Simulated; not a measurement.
# GaNi, a composed functional: a self-consistent calculation at fixed positions

Program: an electronic-structure code (development build), plane waves with its own PAW datasets. The cell is a known structure type with other elements put in, then strained and with its atoms displaced. It was generated, and needn't be a real material.

## Input

Lengths are in Å, energies in eV and positions fractional. Keys for the starting density, mixing and convergence are left out.

```yaml
crystal:
  lattice:
    - [-0.009289, 2.425012, 2.451498]
    - [2.439217, 0.003143, 2.439066]
    - [2.43776, 2.411123, 0.0046]
  atoms:
    - { symbol: Ga, position: [0.946374, 0.989022, 0.060446] }
    - { symbol: Ni, position: [0.464087, 0.501633, 0.522745] }
kpoints:
  mp_grid: { grid: [4, 4, 4], shift: [0, 0, 0] }
magnetization:
  spin_polarized: false
scf:
  occupations: { method: fermi_dirac }
hamiltonian:
  pseudopotentials: { kind: paw }
  xc: { preset: r2scan0, exx: 0.169 }
basis:
  ecutwfc: 500
```

## Result

The hybrid ran on the mesh above. Its free energy and density were then corrected to a 6×6×6 mesh, by adding the change that an r2SCAN run showed between the two meshes.

- Free energy: -9632.5529 eV per cell, -4816.2765 eV per atom (its zero depends on the PAW datasets)
- Valence electrons: 31
- k-points at the start of the run: 36
- Spin: not polarised

Electrons near each atom are the smooth valence density's integral over a sphere (radii in Å: Ga 1.40, Ni 1.38). The spheres may overlap, only waves up to 11 Å⁻¹ are summed, and the values aren't ionic charges.

| Atom | Electrons |
|---|---|
| Ga 1 | 12.22 |
| Ni 2 | 17.79 |

Long-wave Fourier components of the smooth valence density, as its integral over the cell times exp(-iG·r), in electrons:

| h k l | d, Å | Re | Im |
|---|---|---|---|
| 1 0 0 | 2.824 | -4.67 | -0.06 |
| 1 1 1 | 2.810 | -4.48 | -0.74 |
| 0 1 0 | 2.805 | -4.53 | 0.75 |
| 0 0 1 | 2.803 | -4.98 | -1.39 |
| 0 1 1 | 2.443 | 19.7 | -4.30 |
| 1 1 0 | 2.443 | 19.2 | 5.75 |
| 1 0 1 | 2.416 | 20.0 | 0.67 |
| 1 0 -1 | 1.730 | 13.3 | 7.39 |
| 1 2 1 | 1.725 | 15.3 | 1.16 |
| 2 1 1 | 1.724 | 14.6 | 4.89 |
| 1 -1 0 | 1.722 | 14.9 | 3.78 |
| 1 1 2 | 1.714 | 14.9 | -2.77 |
| 0 1 -1 | 1.712 | 14.6 | 3.86 |
| 2 1 0 | 1.476 | -3.09 | 0.28 |

This state isn't known to be the ground state.
